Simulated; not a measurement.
# I4Tl2Pd2, PBE: a self-consistent calculation at fixed positions

Program: an electronic-structure code (development build), plane waves with its own PAW datasets. The cell is a known structure type with other elements put in, at an estimated volume. It was generated, and needn't be a real material.

## Input

Lengths are in Å, energies in eV and positions fractional. Keys for the starting density, mixing and convergence are left out.

```yaml
crystal:
  lattice:
    - [-4.13136092, 4.13136092, 3.79451209]
    - [4.13136092, -4.13136092, 3.79451209]
    - [4.13136092, 4.13136092, -3.79451209]
  atoms:
    - { symbol: I, position: [0.682, 0.182, 0.864] }
    - { symbol: I, position: [0.182, 0.318, 0.5] }
    - { symbol: I, position: [0.318, 0.818, 0.136] }
    - { symbol: I, position: [0.818, 0.682, 0.5] }
    - { symbol: Tl, position: [0.25, 0.25, 0.0] }
    - { symbol: Tl, position: [0.75, 0.75, 0.0] }
    - { symbol: Pd, position: [0.25, 0.75, 0.5] }
    - { symbol: Pd, position: [0.75, 0.25, 0.5] }
kpoints:
  mp_grid: { grid: [3, 3, 3], shift: [0.0, 0.0, 0.0] }
magnetization:
  spin_polarized: false
scf:
  occupations: { method: fermi_dirac }
  lower_state_search: "off"
hamiltonian:
  pseudopotentials: { kind: paw }
  xc: pbe
basis:
  ecutwfc: 420
```

## Result

- Free energy: -66887.3823 eV per cell, -8360.9228 eV per atom (its zero depends on the PAW datasets)
- Energy extrapolated to zero smearing: -66887.2404 eV per cell
- Valence electrons: 130
- k-points at the start of the run: 6
- Spin: not polarised

Electrons near each atom are the smooth valence density's integral over a sphere (radii in Å: I 1.40, Tl 1.40, Pd 1.40). The spheres may overlap, only waves up to 11 Å⁻¹ are summed, and the values aren't ionic charges.

| Atom | Electrons |
|---|---|
| I 1 | 15.04 |
| I 2 | 15.04 |
| I 3 | 15.04 |
| I 4 | 15.04 |
| Tl 5 | 11.13 |
| Tl 6 | 11.13 |
| Pd 7 | 17.03 |
| Pd 8 | 17.03 |

Long-wave Fourier components of the smooth valence density, as its integral over the cell times exp(-iG·r), in electrons:

| h k l | d, Å | Re | Im |
|---|---|---|---|
| 0 0 1 | 5.843 | -20.5 | 0.00 |
| 1 -1 0 | 5.843 | -20.5 | 0.00 |
| 1 -1 1 | 4.131 | 13.1 | 0.00 |
| 1 -1 -1 | 4.131 | 13.1 | 0.00 |
| 1 1 -1 | 3.795 | 3.89 | 0.00 |
| 0 1 1 | 3.322 | 30.1 | 0.00 |
| 0 1 -2 | 3.322 | -30.1 | 0.00 |
| 1 0 1 | 3.322 | -30.1 | 0.00 |
| 1 0 -2 | 3.322 | 30.1 | 0.00 |
| 1 -2 0 | 3.322 | -30.1 | 0.00 |
| 1 -2 1 | 3.322 | 30.1 | 0.00 |
| 2 -1 0 | 3.322 | 30.1 | 0.00 |
| 2 -1 -1 | 3.322 | -30.1 | 0.00 |
| 0 2 -1 | 3.182 | 2.47 | 0.00 |

This state isn't known to be the ground state.
